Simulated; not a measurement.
# Al2Sn2Sr3, HSE06: a self-consistent calculation at fixed positions

Program: an electronic-structure code (development build), plane waves with its own PAW datasets. The cell is a known structure type with other elements put in, at an estimated volume. It was generated, and needn't be a real material.

## Input

Lengths are in Å, energies in eV and positions fractional. Keys for the starting density, mixing and convergence are left out.

```yaml
crystal:
  lattice:
    - [0.0, 0.0, 5.027741]
    - [4.416337, 0.0, 0.0]
    - [2.208168, 9.918012, -2.51387]
  atoms:
    - { symbol: Al, position: [0.4378, 0.0622, 0.8756] }
    - { symbol: Al, position: [0.5622, 0.9378, 0.1244] }
    - { symbol: Sn, position: [0.3629, 0.6371, 0.7258] }
    - { symbol: Sn, position: [0.6371, 0.3629, 0.2742] }
    - { symbol: Sr, position: [0.0, 0.5, 0.0] }
    - { symbol: Sr, position: [0.1829, 0.8171, 0.3658] }
    - { symbol: Sr, position: [0.8171, 0.1829, 0.6342] }
kpoints:
  mp_grid: { grid: [2, 3, 1], shift: [0, 0, 0] }
magnetization:
  spin_polarized: false
scf:
  occupations: { method: fermi_dirac }
hamiltonian:
  pseudopotentials: { kind: paw }
  xc: hse06
basis:
  ecutwfc: 420
```

## Result

The hybrid ran on the mesh above. Its free energy and density were then corrected to a 4×4×2 mesh, by adding the change that a PBE run showed between the two meshes.

- Free energy: -23776.8080 eV per cell, -3396.6869 eV per atom (its zero depends on the PAW datasets)
- Valence electrons: 64
- k-points at the start of the run: 4
- Spin: not polarised

Electrons near each atom are the smooth valence density's integral over a sphere (radii in Å: Al 1.40, Sn 1.40, Sr 1.40). The spheres may overlap, only waves up to 11 Å⁻¹ are summed, and the values aren't ionic charges.

| Atom | Electrons |
|---|---|
| Al 1 | 2.12 |
| Al 2 | 2.12 |
| Sn 3 | 12.39 |
| Sn 4 | 12.39 |
| Sr 5 | 7.98 |
| Sr 6 | 7.99 |
| Sr 7 | 7.99 |

Long-wave Fourier components of the smooth valence density, as its integral over the cell times exp(-iG·r), in electrons:

| h k l | d, Å | Re | Im |
|---|---|---|---|
| 0 0 1 | 9.918 | -3.23 | 0.00 |
| 0 0 2 | 4.959 | -16.1 | 0.00 |
| 1 0 0 | 4.874 | -4.86 | 0.00 |
| 1 0 -1 | 4.874 | -4.86 | 0.00 |
| 0 1 0 | 4.311 | -12.3 | 0.00 |
| 0 1 1 | 4.311 | -12.3 | 0.00 |
| 1 0 -2 | 4.002 | 10.8 | 0.00 |
| 1 0 1 | 4.002 | 10.8 | 0.00 |
| 0 1 2 | 3.672 | 0.84 | 0.00 |
| 0 1 -1 | 3.672 | 0.83 | 0.00 |
| 1 1 0 | 3.318 | 21.5 | 0.00 |
| 1 -1 -1 | 3.318 | 21.5 | 0.00 |
| 0 0 3 | 3.306 | 20.6 | 0.00 |
| 1 -1 -2 | 3.147 | -14.9 | 0.00 |

This state isn't known to be the ground state.
